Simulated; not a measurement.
# Th2Sb2, r2SCAN: a self-consistent calculation at fixed positions

Program: an electronic-structure code (development build), plane waves with its own PAW datasets. The cell is strained, with displaced atoms. It was generated, and needn't be a real material.

## Input

Lengths are in Å, energies in eV and positions fractional. Keys for the starting density, mixing and convergence are left out.

```yaml
crystal:
  lattice:
    - [-3.053472, 0.054202, 3.140384]
    - [3.090247, 0.006251, 3.17716]
    - [-0.047951, 6.518245, 0.060453]
  atoms:
    - { symbol: Th, position: [0.004762, 0.009633, 0.992243] }
    - { symbol: Th, position: [0.504917, 0.499176, 0.504356] }
    - { symbol: Sb, position: [0.009366, 0.006027, 0.498897] }
    - { symbol: Sb, position: [0.500091, 0.466433, 0.99251] }
kpoints:
  mp_grid: { grid: [4, 4, 3], shift: [0.5, 0.5, 0.5] }
magnetization:
  spin_polarized: false
scf:
  occupations: { method: fermi_dirac }
hamiltonian:
  pseudopotentials: { kind: paw }
  xc: r2scan
basis:
  ecutwfc: 500
```

## Result

- Free energy: -39491.4823 eV per cell, -9872.8706 eV per atom (its zero depends on the PAW datasets)
- Energy extrapolated to zero smearing: -39491.4418 eV per cell
- Valence electrons: 54
- k-points at the start of the run: 24
- Spin: not polarised

Electrons near each atom are the smooth valence density's integral over a sphere (radii in Å: Th 1.40, Sb 1.40). The spheres may overlap, only waves up to 11 Å⁻¹ are summed, and the values aren't ionic charges.

| Atom | Electrons |
|---|---|
| Th 1 | 8.51 |
| Th 2 | 8.50 |
| Sb 3 | 13.41 |
| Sb 4 | 13.43 |

Long-wave Fourier components of the smooth valence density, as its integral over the cell times exp(-iG·r), in electrons:

| h k l | d, Å | Re | Im |
|---|---|---|---|
| 0 0 1 | 6.517 | -0.02 | 1.24 |
| 0 1 0 | 4.430 | 0.24 | -3.34 |
| 1 0 0 | 4.378 | -0.02 | -0.67 |
| 1 0 1 | 3.675 | -10.1 | -0.16 |
| 0 1 1 | 3.668 | -9.80 | -2.53 |
| 0 1 -1 | 3.660 | -10.0 | -1.65 |
| 1 0 -1 | 3.594 | -10.2 | 0.74 |
| 0 0 2 | 3.258 | 27.8 | 1.21 |
| 1 1 0 | 3.158 | 26.6 | 0.56 |
| 1 -1 0 | 3.071 | 25.7 | -2.11 |
| 1 1 1 | 2.863 | -0.24 | 3.00 |
| 1 1 -1 | 2.821 | -0.10 | 1.76 |
| 1 -1 1 | 2.795 | -0.11 | -0.77 |
| 1 -1 -1 | 2.762 | -0.27 | -1.93 |

This state isn't known to be the ground state.
